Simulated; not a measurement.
# As7SbCa4Zn8, a composed functional: a self-consistent calculation at fixed positions

Program: an electronic-structure code (development build), plane waves with its own PAW datasets. The cell is a crystal's, with a point defect. It was generated, and needn't be a real material.

## Input

Lengths are in Å, energies in eV and positions fractional. Keys for the starting density, mixing and convergence are left out.

```yaml
crystal:
  lattice:
    - [6.281222, 3.68168, -0.0165]
    - [-3.972433, 6.990886, -0.063708]
    - [0.01293, -0.054486, 7.12694]
  atoms:
    - { symbol: As, position: [0.156455, 0.261597, 0.258882] }
    - { symbol: As, position: [0.143583, 0.757452, 0.262649] }
    - { symbol: As, position: [0.67558, 0.995575, 0.267074] }
    - { symbol: As, position: [0.661268, 0.503178, 0.255742] }
    - { symbol: Sb, position: [0.353385, 0.498478, 0.745766] }
    - { symbol: As, position: [0.331306, 0.000697, 0.732902] }
    - { symbol: As, position: [0.840022, 0.25257, 0.740169] }
    - { symbol: As, position: [0.836955, 0.749749, 0.754752] }
    - { symbol: Ca, position: [0.00961, 0.995162, 0.992763] }
    - { symbol: Ca, position: [0.001899, 0.485064, 0.995949] }
    - { symbol: Ca, position: [0.505948, 0.251799, 0.006182] }
    - { symbol: Ca, position: [0.507614, 0.741222, 0.996899] }
    - { symbol: Zn, position: [0.154444, 0.263791, 0.627143] }
    - { symbol: Zn, position: [0.170134, 0.742812, 0.647467] }
    - { symbol: Zn, position: [0.664875, 0.000515, 0.633999] }
    - { symbol: Zn, position: [0.66645, 0.503851, 0.62495] }
    - { symbol: Zn, position: [0.33974, 0.516585, 0.379181] }
    - { symbol: Zn, position: [0.334256, 0.993364, 0.369439] }
    - { symbol: Zn, position: [0.823521, 0.267365, 0.368653] }
    - { symbol: Zn, position: [0.843602, 0.76053, 0.373986] }
kpoints:
  mp_grid: { grid: [3, 3, 3], shift: [0.0, 0.0, 0.0] }
magnetization:
  spin_polarized: false
scf:
  occupations: { method: fermi_dirac, width: 0.0368 }
  lower_state_search: "off"
hamiltonian:
  pseudopotentials: { kind: paw }
  xc: { exchange: r2scan, correlation: pbe }
basis:
  ecutwfc: 500
```

## Result

- Free energy: -74449.3626 eV per cell, -3722.4681 eV per atom (its zero depends on the PAW datasets)
- Energy extrapolated to zero smearing: -74449.3626 eV per cell
- Valence electrons: 256
- k-points at the start of the run: 14
- Spin: not polarised

Electrons near each atom are the smooth valence density's integral over a sphere (radii in Å: As 1.40, Sb 1.40, Ca 1.40, Zn 1.40). The spheres may overlap, only waves up to 11 Å⁻¹ are summed, and the values aren't ionic charges.

| Atom | Electrons |
|---|---|
| As 1 | 14.30 |
| As 2 | 14.37 |
| As 3 | 14.33 |
| As 4 | 14.39 |
| Sb 5 | 13.62 |
| As 6 | 14.33 |
| As 7 | 14.37 |
| As 8 | 14.34 |
| Ca 9 | 8.42 |
| Ca 10 | 8.45 |
| Ca 11 | 8.41 |
| Ca 12 | 8.43 |
| Zn 13 | 11.37 |
| Zn 14 | 11.38 |
| Zn 15 | 11.28 |
| Zn 16 | 11.41 |
| Zn 17 | 11.31 |
| Zn 18 | 11.23 |
| Zn 19 | 11.33 |
| Zn 20 | 11.41 |

Long-wave Fourier components of the smooth valence density, as its integral over the cell times exp(-iG·r), in electrons:

| h k l | d, Å | Re | Im |
|---|---|---|---|
| 0 1 0 | 8.039 | -2.74 | 1.88 |
| 1 0 0 | 7.280 | 2.41 | 3.03 |
| 0 0 1 | 7.126 | -32.0 | 1.18 |
| 1 1 0 | 5.433 | 2.54 | -1.43 |
| 0 1 -1 | 5.374 | -0.59 | -0.31 |
| 1 -1 0 | 5.361 | 0.99 | -0.12 |
| 0 1 1 | 5.292 | -0.35 | -0.01 |
| 1 0 -1 | 5.104 | -0.37 | 1.43 |
| 1 0 1 | 5.081 | 2.42 | -0.91 |
| 1 1 -1 | 4.349 | -2.43 | 0.38 |
| 1 -1 1 | 4.298 | 2.08 | -2.07 |
| 1 1 1 | 4.292 | 1.68 | -0.07 |
| 1 -1 -1 | 4.269 | 3.77 | -0.41 |
| 0 2 0 | 4.020 | -0.59 | 7.03 |

This state isn't known to be the ground state.
